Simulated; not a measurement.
# Ga8Sn4, PBE: a self-consistent calculation at fixed positions

Program: an electronic-structure code (development build), plane waves with its own PAW datasets. The cell is a known structure type with other elements put in, then strained and with its atoms displaced. It was generated, and needn't be a real material.

## Input

Lengths are in Å, energies in eV and positions fractional. Keys for the starting density, mixing and convergence are left out.

```yaml
crystal:
  lattice:
    - [6.937297, 0.162509, 0.006414]
    - [0.119984, 5.052961, 0.025162]
    - [0.008808, 0.046798, 9.147765]
  atoms:
    - { symbol: Ga, position: [0.015775, 0.258767, 0.6856] }
    - { symbol: Ga, position: [0.454745, 0.778358, 0.227072] }
    - { symbol: Ga, position: [0.540665, 0.256247, 0.794939] }
    - { symbol: Ga, position: [0.972252, 0.760962, 0.266574] }
    - { symbol: Sn, position: [0.201225, 0.233204, 0.380277] }
    - { symbol: Sn, position: [0.267711, 0.757867, 0.874764] }
    - { symbol: Sn, position: [0.73152, 0.244654, 0.113769] }
    - { symbol: Sn, position: [0.769063, 0.723591, 0.605265] }
    - { symbol: Ga, position: [0.195377, 0.276235, 0.061067] }
    - { symbol: Ga, position: [0.34519, 0.807022, 0.588483] }
    - { symbol: Ga, position: [0.669565, 0.227809, 0.406681] }
    - { symbol: Ga, position: [0.819352, 0.707848, 0.949797] }
kpoints:
  mp_grid: { grid: [3, 4, 2], shift: [0.5, 0.5, 0.0] }
magnetization:
  spin_polarized: false
scf:
  occupations: { method: fermi_dirac }
  lower_state_search: "off"
hamiltonian:
  pseudopotentials: { kind: paw }
  xc: pbe
basis:
  ecutwfc: 420
```

## Result

- Free energy: -54358.9560 eV per cell, -4529.9130 eV per atom (its zero depends on the PAW datasets)
- Energy extrapolated to zero smearing: -54358.8586 eV per cell
- Valence electrons: 160
- k-points at the start of the run: 12
- Spin: not polarised

Electrons near each atom are the smooth valence density's integral over a sphere (radii in Å: Ga 1.40, Sn 1.40). The spheres may overlap, only waves up to 11 Å⁻¹ are summed, and the values aren't ionic charges.

| Atom | Electrons |
|---|---|
| Ga 1 | 11.63 |
| Ga 2 | 11.59 |
| Ga 3 | 11.61 |
| Ga 4 | 11.62 |
| Sn 5 | 12.13 |
| Sn 6 | 12.15 |
| Sn 7 | 12.16 |
| Sn 8 | 12.08 |
| Ga 9 | 11.66 |
| Ga 10 | 11.76 |
| Ga 11 | 11.71 |
| Ga 12 | 11.68 |

Long-wave Fourier components of the smooth valence density, as its integral over the cell times exp(-iG·r), in electrons:

| h k l | d, Å | Re | Im |
|---|---|---|---|
| 0 0 1 | 9.147 | 0.72 | -2.61 |
| 1 0 0 | 6.931 | -0.41 | 1.20 |
| 1 0 1 | 5.529 | 3.80 | -2.66 |
| 1 0 -1 | 5.521 | 0.94 | 2.05 |
| 0 1 0 | 5.049 | 2.67 | -1.12 |
| 0 0 2 | 4.574 | -7.19 | -3.33 |
| 0 1 1 | 4.439 | -12.4 | -3.41 |
| 0 1 -1 | 4.401 | -2.08 | 5.18 |
| 1 1 0 | 4.176 | -4.14 | -7.37 |
| 1 -1 0 | 3.992 | -7.19 | -4.46 |
| 1 0 2 | 3.820 | 9.43 | -2.18 |
| 1 0 -2 | 3.815 | -4.06 | 8.07 |
| 1 1 1 | 3.812 | 5.55 | 10.5 |
| 1 1 -1 | 3.785 | -6.80 | 7.98 |

This state isn't known to be the ground state.
